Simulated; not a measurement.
# Rb3, PBE: a self-consistent calculation at fixed positions

Program: an electronic-structure code (development build), plane waves with its own PAW datasets. The system is an isolated atom, molecule or cluster in a periodic box.

## Input

Lengths are in Å, energies in eV and positions fractional. Keys for the starting density, mixing and convergence are left out.

```yaml
crystal:
  lattice:
    - [10.080241, 0.0, 0.0]
    - [0.0, 15.19726, 0.0]
    - [0.0, 0.0, 9.795537]
  atoms:
    - { symbol: Rb, position: [0.498868722, 0.499653262, 0.500142145], spin: 0.3333 }
    - { symbol: Rb, position: [0.603394263, 0.281029019, 0.582611061], spin: 0.3333 }
    - { symbol: Rb, position: [0.396605737, 0.718970981, 0.417388939], spin: 0.3333 }
kpoints:
  mp_grid: { grid: [1, 1, 1], shift: [0.0, 0.0, 0.0] }
magnetization:
  spin_polarized: true
scf:
  occupations: { method: fermi_dirac, width: 0.0374 }
hamiltonian:
  pseudopotentials: { kind: paw }
  xc: pbe
basis:
  ecutwfc: 420
```

## Result

- Free energy: -9800.2418 eV per cell, -3266.7473 eV per atom (its zero depends on the PAW datasets)
- Energy extrapolated to zero smearing: -9800.2379 eV per cell
- Valence electrons: 27
- k-points at the start of the run: 1
- Spin: collinear
- Total spin moment of the cell: about 1.0 μB

Electrons near each atom are the smooth valence density's integral over a sphere (radii in Å: Rb 1.40). The spheres may overlap, only waves up to 11 Å⁻¹ are summed, and the values aren't ionic charges. The spin moments are the program's own, from other spheres that don't overlap.

| Atom | Electrons | Spin moment, μB |
|---|---|---|
| Rb 1 | 7.44 | 0.00 |
| Rb 2 | 7.43 | 0.05 |
| Rb 3 | 7.43 | 0.05 |

Long-wave Fourier components of the smooth valence density, as its integral over the cell times exp(-iG·r), in electrons:

| h k l | d, Å | Re | Im |
|---|---|---|---|
| 0 1 0 | 15.197 | -12.0 | -0.02 |
| 1 0 0 | 10.080 | -21.1 | -0.06 |
| 0 0 1 | 9.796 | -22.1 | 0.01 |
| 1 1 0 | 8.400 | 19.5 | 0.07 |
| 1 -1 0 | 8.400 | 1.08 | 0.04 |
| 0 1 1 | 8.233 | 18.0 | 0.01 |
| 0 1 -1 | 8.233 | 2.95 | 0.02 |
| 0 2 0 | 7.599 | -6.51 | 0.03 |
| 1 0 1 | 7.025 | 13.3 | 0.05 |
| 1 0 -1 | 7.025 | 22.1 | 0.06 |
| 1 1 1 | 6.377 | -21.2 | -0.06 |
| 1 1 -1 | 6.377 | -11.8 | -0.07 |
| 1 -1 1 | 6.377 | 4.59 | -0.03 |
| 1 -1 -1 | 6.377 | -8.14 | -0.04 |

This state isn't known to be the ground state.
